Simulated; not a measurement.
# Pr2H4Mn2Se2, r2SCAN: a self-consistent calculation at fixed positions

Program: an electronic-structure code (development build), plane waves with its own PAW datasets. The cell is a stack of two films. It was generated, and needn't be a real material.

## Input

Lengths are in Å, energies in eV and positions fractional. Keys for the starting density, mixing and convergence are left out.

```yaml
crystal:
  lattice:
    - [3.787037, -0.043638, 0.018173]
    - [1.93131, -3.396789, -0.019114]
    - [0.061695, 0.110547, 13.221026]
  atoms:
    - { symbol: Pr, position: [0.380057, 0.264042, 0.116738] }
    - { symbol: Pr, position: [0.839199, 0.580547, 0.357581] }
    - { symbol: H, position: [0.751021, 0.639742, 0.187935] }
    - { symbol: H, position: [0.092785, 0.935693, 0.421807] }
    - { symbol: H, position: [0.039227, 0.927807, 0.065036] }
    - { symbol: H, position: [0.435596, 0.232423, 0.302715] }
    - { symbol: Mn, position: [0.237854, 0.076722, 0.586875] }
    - { symbol: Mn, position: [0.508555, 0.425441, 0.814761] }
    - { symbol: Se, position: [0.824988, 0.747018, 0.717782] }
    - { symbol: Se, position: [0.158822, 0.09947, 0.944868] }
kpoints:
  mp_grid: { grid: [6, 5, 2], shift: [0.0, 0.5, 0.0] }
magnetization:
  spin_polarized: false
scf:
  occupations: { method: fermi_dirac }
  lower_state_search: standard
hamiltonian:
  pseudopotentials: { kind: paw }
  xc: r2scan
basis:
  ecutwfc: 500
```

## Result

- Free energy: -32720.7662 eV per cell, -3272.0766 eV per atom (its zero depends on the PAW datasets)
- Energy extrapolated to zero smearing: -32720.3111 eV per cell
- Valence electrons: 92
- k-points at the start of the run: 32
- Spin: not polarised

Electrons near each atom are the smooth valence density's integral over a sphere (radii in Å: Pr 1.40, H 0.66, Mn 1.40, Se 1.40). The spheres may overlap, only waves up to 11 Å⁻¹ are summed, and the values aren't ionic charges.

| Atom | Electrons |
|---|---|
| Pr 1 | 10.48 |
| Pr 2 | 10.38 |
| H 3 | 0.69 |
| H 4 | 0.65 |
| H 5 | 0.69 |
| H 6 | 0.71 |
| Mn 7 | 13.83 |
| Mn 8 | 14.15 |
| Se 9 | 15.10 |
| Se 10 | 15.16 |

Long-wave Fourier components of the smooth valence density, as its integral over the cell times exp(-iG·r), in electrons:

| h k l | d, Å | Re | Im |
|---|---|---|---|
| 0 0 1 | 13.219 | 6.37 | 21.1 |
| 0 0 2 | 6.610 | -6.76 | 1.24 |
| 0 0 3 | 4.406 | 5.99 | -2.61 |
| 0 1 0 | 3.374 | 4.00 | -8.15 |
| 1 1 0 | 3.335 | -14.4 | -10.0 |
| 0 0 4 | 3.305 | -8.79 | -4.16 |
| 0 1 -1 | 3.283 | 3.06 | -15.6 |
| 1 0 0 | 3.270 | 0.81 | -8.89 |
| 0 1 1 | 3.256 | -4.02 | -8.94 |
| 1 1 1 | 3.233 | 10.7 | 7.48 |
| 1 1 -1 | 3.233 | 8.18 | 0.15 |
| 1 0 1 | 3.187 | -5.42 | -9.19 |
| 1 0 -1 | 3.162 | -4.70 | -5.32 |
| 0 1 -2 | 3.026 | 19.6 | -1.63 |

This state isn't known to be the ground state.
